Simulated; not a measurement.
# B6Ga4, r2SCAN: a self-consistent calculation at fixed positions

Program: an electronic-structure code (development build), plane waves with its own PAW datasets. The cell is a known structure type with other elements put in, then strained and with its atoms displaced. It was generated, and needn't be a real material.

## Input

Lengths are in Å, energies in eV and positions fractional. Keys for the starting density, mixing and convergence are left out.

```yaml
crystal:
  lattice:
    - [-0.03679, 4.318461, 2.758971]
    - [-0.038615, -4.249376, 2.649063]
    - [5.012424, -0.033483, -2.773678]
  atoms:
    - { symbol: B, position: [0.670614, 0.788523, 0.225283] }
    - { symbol: B, position: [0.047038, 0.429493, 0.235748] }
    - { symbol: B, position: [0.297806, 0.197981, 0.747278] }
    - { symbol: B, position: [0.929537, 0.537626, 0.748151] }
    - { symbol: Ga, position: [0.727296, 0.481016, 0.992318] }
    - { symbol: Ga, position: [0.003216, 0.752271, 0.505396] }
    - { symbol: Ga, position: [0.268575, 0.506574, 0.005231] }
    - { symbol: Ga, position: [0.000556, 0.262123, 0.503183] }
    - { symbol: B, position: [0.390788, 0.127274, 0.253539] }
    - { symbol: B, position: [0.620714, 0.870712, 0.759983] }
kpoints:
  mp_grid: { grid: [4, 5, 4], shift: [0.5, 0.0, 0.0] }
magnetization:
  spin_polarized: false
scf:
  occupations: { method: fermi_dirac }
  lower_state_search: "off"
hamiltonian:
  pseudopotentials: { kind: paw }
  xc: r2scan
basis:
  ecutwfc: 500
```

## Result

- Free energy: -16080.0570 eV per cell, -1608.0057 eV per atom (its zero depends on the PAW datasets)
- Energy extrapolated to zero smearing: -16080.0012 eV per cell
- Valence electrons: 70
- k-points at the start of the run: 40
- Spin: not polarised

Electrons near each atom are the smooth valence density's integral over a sphere (radii in Å: B 1.15, Ga 1.40). The spheres may overlap, only waves up to 11 Å⁻¹ are summed, and the values aren't ionic charges.

| Atom | Electrons |
|---|---|
| B 1 | 3.28 |
| B 2 | 3.03 |
| B 3 | 3.36 |
| B 4 | 3.09 |
| Ga 5 | 13.29 |
| Ga 6 | 13.05 |
| Ga 7 | 13.42 |
| Ga 8 | 13.21 |
| B 9 | 2.04 |
| B 10 | 2.05 |

Long-wave Fourier components of the smooth valence density, as its integral over the cell times exp(-iG·r), in electrons:

| h k l | d, Å | Re | Im |
|---|---|---|---|
| 0 0 1 | 4.973 | 0.57 | 0.82 |
| 1 -1 0 | 4.283 | 0.16 | 0.23 |
| 1 0 -1 | 4.232 | -22.9 | -0.32 |
| 1 0 0 | 4.157 | 17.7 | -0.09 |
| 0 1 -1 | 4.152 | -20.1 | -0.31 |
| 0 1 0 | 4.078 | -21.5 | -1.12 |
| 1 -1 1 | 3.247 | 4.08 | 0.54 |
| 1 -1 -1 | 3.244 | -0.55 | 0.24 |
| 1 0 -2 | 2.725 | 16.4 | 0.83 |
| 0 1 -2 | 2.704 | -17.9 | -0.38 |
| 1 1 -1 | 2.703 | 3.18 | 0.14 |
| 1 0 1 | 2.665 | -19.8 | 1.02 |
| 0 1 1 | 2.643 | -16.2 | -0.56 |
| 0 0 2 | 2.487 | 27.1 | -1.08 |

This state isn't known to be the ground state.
